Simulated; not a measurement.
# O2NiNa, r2SCAN: a self-consistent calculation at fixed positions

Program: an electronic-structure code (development build), plane waves with its own PAW datasets. The cell is strained, with displaced atoms. It was generated, and needn't be a real material.

## Input

Lengths are in Å, energies in eV and positions fractional. Keys for the starting density, mixing and convergence are left out.

```yaml
crystal:
  lattice:
    - [0.032987, 2.854997, 0.092484]
    - [2.650786, -1.396761, -0.044342]
    - [-0.695184, 1.250024, -5.586279]
  atoms:
    - { symbol: O, position: [0.27859, 0.756737, 0.200283] }
    - { symbol: O, position: [0.759017, 0.222118, 0.775603] }
    - { symbol: Ni, position: [0.998365, 0.955768, 0.994783] }
    - { symbol: Na, position: [0.5135, 0.517065, 0.499606] }
kpoints:
  mp_grid: { grid: [7, 7, 3], shift: [0.5, 0.5, 0.0] }
magnetization:
  spin_polarized: false
scf:
  occupations: { method: methfessel_paxton, width: 0.0412 }
  lower_state_search: "off"
hamiltonian:
  pseudopotentials: { kind: paw }
  xc: r2scan
basis:
  ecutwfc: 500
```

## Result

- Free energy: -8470.3460 eV per cell, -2117.5865 eV per atom (its zero depends on the PAW datasets)
- Energy extrapolated to zero smearing: -8470.3461 eV per cell
- Valence electrons: 39
- k-points at the start of the run: 74
- Spin: not polarised

Electrons near each atom are the smooth valence density's integral over a sphere (radii in Å: O 0.95, Ni 1.38, Na 1.40). The spheres may overlap, only waves up to 11 Å⁻¹ are summed, and the values aren't ionic charges.

| Atom | Electrons |
|---|---|
| O 1 | 5.62 |
| O 2 | 5.61 |
| Ni 3 | 17.80 |
| Na 4 | 8.52 |

Long-wave Fourier components of the smooth valence density, as its integral over the cell times exp(-iG·r), in electrons:

| h k l | d, Å | Re | Im |
|---|---|---|---|
| 0 0 1 | 5.624 | 10.9 | 0.73 |
| 0 0 2 | 2.812 | 11.9 | -0.28 |
| 0 1 0 | 2.646 | 6.71 | 4.18 |
| 1 0 0 | 2.527 | 5.65 | 0.70 |
| 0 1 -1 | 2.518 | 10.7 | 2.37 |
| 1 -1 1 | 2.437 | 3.55 | -2.72 |
| 1 -1 0 | 2.432 | 10.2 | -1.66 |
| 1 0 1 | 2.406 | 10.6 | 0.33 |
| 0 1 1 | 2.286 | 23.7 | 3.91 |
| 1 0 -1 | 2.216 | 23.4 | -2.01 |
| 1 -1 2 | 2.081 | 21.6 | -2.20 |
| 1 -1 -1 | 2.072 | 3.70 | -3.01 |
| 0 1 -2 | 2.060 | 1.71 | 3.19 |
| 1 0 2 | 1.991 | 2.77 | 1.15 |

This state isn't known to be the ground state.
